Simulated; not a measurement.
# RhK2F6, PBE: a self-consistent calculation at fixed positions

Program: an electronic-structure code (development build), plane waves with its own PAW datasets. The cell is a known structure type with other elements put in, then strained and with its atoms displaced. It was generated, and needn't be a real material.

## Input

Lengths are in Å, energies in eV and positions fractional. Keys for the starting density, mixing and convergence are left out.

```yaml
crystal:
  lattice:
    - [6.10361, -0.013844, -0.058639]
    - [-3.063795, 5.329049, -0.099355]
    - [-0.047049, -0.119214, 4.676624]
  atoms:
    - { symbol: Rh, position: [0.999866, 0.004275, 0.47519] }
    - { symbol: K, position: [0.639833, 0.285038, 0.256541] }
    - { symbol: K, position: [0.325106, 0.638379, 0.817514] }
    - { symbol: F, position: [0.13299, 0.263903, 0.314274] }
    - { symbol: F, position: [0.676099, 0.856123, 0.269694] }
    - { symbol: F, position: [0.109468, 0.832001, 0.312662] }
    - { symbol: F, position: [0.312138, 0.149603, 0.739376] }
    - { symbol: F, position: [0.824631, 0.684328, 0.687409] }
    - { symbol: F, position: [0.851772, 0.169835, 0.638096] }
kpoints:
  mp_grid: { grid: [4, 4, 4], shift: [0.0, 0.0, 0.5] }
magnetization:
  spin_polarized: false
scf:
  occupations: { method: fermi_dirac }
  lower_state_search: "off"
hamiltonian:
  pseudopotentials: { kind: paw }
  xc: pbe
basis:
  ecutwfc: 420
```

## Result

- Free energy: -14328.4567 eV per cell, -1592.0507 eV per atom (its zero depends on the PAW datasets)
- Energy extrapolated to zero smearing: -14328.3395 eV per cell
- Valence electrons: 77
- k-points at the start of the run: 32
- Spin: not polarised

Electrons near each atom are the smooth valence density's integral over a sphere (radii in Å: Rh 1.40, K 1.40, F 0.96). The spheres may overlap, only waves up to 11 Å⁻¹ are summed, and the values aren't ionic charges.

| Atom | Electrons |
|---|---|
| Rh 1 | 18.64 |
| K 2 | 7.82 |
| K 3 | 7.78 |
| F 4 | 7.00 |
| F 5 | 6.71 |
| F 6 | 6.88 |
| F 7 | 6.67 |
| F 8 | 6.68 |
| F 9 | 6.79 |

Long-wave Fourier components of the smooth valence density, as its integral over the cell times exp(-iG·r), in electrons:

| h k l | d, Å | Re | Im |
|---|---|---|---|
| 0 1 0 | 5.317 | 19.1 | -2.54 |
| 1 -1 0 | 5.305 | 18.0 | 0.82 |
| 1 0 0 | 5.281 | 17.1 | 1.21 |
| 0 0 1 | 4.672 | -23.6 | -3.43 |
| 0 1 -1 | 3.599 | -13.6 | 10.2 |
| 1 0 -1 | 3.574 | -22.5 | -1.81 |
| 1 -1 1 | 3.519 | -14.0 | -0.30 |
| 1 -1 -1 | 3.493 | -13.5 | 1.36 |
| 1 0 1 | 3.429 | -14.5 | -7.19 |
| 0 1 1 | 3.426 | -17.0 | -2.57 |
| 1 -2 0 | 3.072 | 10.7 | -1.93 |
| 1 1 0 | 3.058 | 10.0 | 1.23 |
| 2 -1 0 | 3.051 | 11.1 | -2.23 |
| 0 2 0 | 2.659 | -12.0 | -5.76 |

This state isn't known to be the ground state.
